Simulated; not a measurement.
# O2S2La2Cu2, PBE: a self-consistent calculation at fixed positions

Program: an electronic-structure code (development build), plane waves with its own PAW datasets. The cell is strained, with displaced atoms. It was generated, and needn't be a real material.

## Input

Lengths are in Å, energies in eV and positions fractional. Keys for the starting density, mixing and convergence are left out.

```yaml
crystal:
  lattice:
    - [4.008485, -0.000884, -0.002957]
    - [-0.000884, 3.989487, 0.000862]
    - [-0.006302, 0.001836, 8.550343]
  atoms:
    - { symbol: O, position: [0.199965, 0.764588, 0.035772] }
    - { symbol: O, position: [0.766661, 0.230668, 0.005023] }
    - { symbol: S, position: [0.239335, 0.213774, 0.666402] }
    - { symbol: S, position: [0.769905, 0.733682, 0.336912] }
    - { symbol: La, position: [0.261048, 0.271307, 0.118099] }
    - { symbol: La, position: [0.749014, 0.736008, 0.852605] }
    - { symbol: Cu, position: [0.270417, 0.75621, 0.475528] }
    - { symbol: Cu, position: [0.779198, 0.224943, 0.50174] }
kpoints:
  mp_grid: { grid: [5, 5, 2], shift: [0.0, 0.0, 0.0] }
magnetization:
  spin_polarized: false
scf:
  occupations: { method: fermi_dirac, width: 0.0429 }
  lower_state_search: "off"
hamiltonian:
  pseudopotentials: { kind: paw }
  xc: pbe
basis:
  ecutwfc: 420
```

## Result

- Free energy: -28699.3771 eV per cell, -3587.4221 eV per atom (its zero depends on the PAW datasets)
- Energy extrapolated to zero smearing: -28699.3771 eV per cell
- Valence electrons: 84
- k-points at the start of the run: 26
- Spin: not polarised

Electrons near each atom are the smooth valence density's integral over a sphere (radii in Å: O 0.95, S 1.32, La 1.40, Cu 1.40). The spheres may overlap, only waves up to 11 Å⁻¹ are summed, and the values aren't ionic charges.

| Atom | Electrons |
|---|---|
| O 1 | 5.81 |
| O 2 | 5.79 |
| S 3 | 5.39 |
| S 4 | 5.42 |
| La 5 | 8.66 |
| La 6 | 8.24 |
| Cu 7 | 18.55 |
| Cu 8 | 18.53 |

Long-wave Fourier components of the smooth valence density, as the integral over the cell of the density times exp(-iG·r), in electrons:

| h k l | d, Å | Re | Im |
|---|---|---|---|
| 0 0 1 | 8.550 | -17.7 | -2.93 |
| 0 0 2 | 4.275 | 37.2 | 1.73 |
| 1 0 0 | 4.008 | 3.34 | -0.01 |
| 0 1 0 | 3.990 | 3.44 | 0.21 |
| 1 0 -1 | 3.631 | 5.92 | -0.60 |
| 1 0 1 | 3.627 | -4.85 | -0.49 |
| 0 1 1 | 3.616 | -1.40 | -0.04 |
| 0 1 -1 | 3.615 | -4.63 | -1.91 |
| 1 0 -2 | 2.926 | 11.3 | 0.73 |
| 1 0 2 | 2.922 | -6.57 | -0.96 |
| 0 1 2 | 2.917 | -11.3 | -2.82 |
| 0 1 -2 | 2.916 | 18.4 | -1.63 |
| 0 0 3 | 2.850 | -20.1 | -10.9 |
| 1 -1 0 | 2.828 | -23.9 | 4.28 |

This state isn't known to be the ground state.
